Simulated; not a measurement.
# Bi2O4HoBr, PBE: a self-consistent calculation at fixed positions

Program: an electronic-structure code (development build), plane waves with its own PAW datasets. The cell is strained, with displaced atoms. It was generated, and needn't be a real material.

## Input

Lengths are in Å, energies in eV and positions fractional. Keys for the starting density, mixing and convergence are left out.

```yaml
crystal:
  lattice:
    - [3.907626, -0.006947, 0.024519]
    - [-0.006947, 3.906702, 0.035418]
    - [0.057989, 0.083766, 9.197034]
  atoms:
    - { symbol: Bi, position: [0.467766, 0.487852, 0.722413] }
    - { symbol: Bi, position: [0.43769, 0.506732, 0.259021] }
    - { symbol: O, position: [0.546264, 0.005905, 0.846144] }
    - { symbol: O, position: [0.004966, 0.51116, 0.860476] }
    - { symbol: O, position: [0.477802, 0.973372, 0.154351] }
    - { symbol: O, position: [0.977191, 0.490843, 0.138258] }
    - { symbol: Ho, position: [0.961857, 0.019515, 0.999702] }
    - { symbol: Br, position: [0.022202, 0.012194, 0.502375] }
kpoints:
  mp_grid: { grid: [5, 5, 2], shift: [0.5, 0.0, 0.5] }
magnetization:
  spin_polarized: false
scf:
  occupations: { method: fermi_dirac }
  lower_state_search: "off"
hamiltonian:
  pseudopotentials: { kind: paw }
  xc: pbe
basis:
  ecutwfc: 420
```

## Result

- Free energy: -41166.9920 eV per cell, -5145.8740 eV per atom (its zero depends on the PAW datasets)
- Energy extrapolated to zero smearing: -41166.6547 eV per cell
- Valence electrons: 82
- k-points at the start of the run: 25
- Spin: not polarised

Electrons near each atom are the smooth valence density's integral over a sphere (radii in Å: Bi 1.40, O 0.95, Ho 1.40, Br 1.40). The spheres may overlap, only waves up to 11 Å⁻¹ are summed, and the values aren't ionic charges.

| Atom | Electrons |
|---|---|
| Bi 1 | 12.66 |
| Bi 2 | 12.85 |
| O 3 | 5.67 |
| O 4 | 5.65 |
| O 5 | 5.73 |
| O 6 | 5.71 |
| Ho 7 | 19.04 |
| Br 8 | 6.07 |

Long-wave Fourier components of the smooth valence density, as its integral over the cell times exp(-iG·r), in electrons:

| h k l | d, Å | Re | Im |
|---|---|---|---|
| 0 0 1 | 9.195 | 24.4 | -0.02 |
| 0 0 2 | 4.598 | -5.07 | -2.51 |
| 1 0 0 | 3.907 | 1.02 | -1.21 |
| 0 1 0 | 3.906 | 0.23 | -1.86 |
| 0 1 1 | 3.619 | 14.0 | -0.78 |
| 1 0 1 | 3.613 | 11.2 | 5.35 |
| 1 0 -1 | 3.580 | 16.7 | 5.47 |
| 0 1 -1 | 3.572 | 11.2 | -1.29 |
| 0 0 3 | 3.065 | -0.70 | 1.14 |
| 0 1 2 | 3.004 | 29.9 | -0.07 |
| 1 0 2 | 2.996 | 30.8 | 8.74 |
| 1 0 -2 | 2.959 | 32.8 | 4.95 |
| 0 1 -2 | 2.950 | 29.2 | -3.58 |
| 1 -1 0 | 2.768 | 11.0 | 8.97 |

This state isn't known to be the ground state.
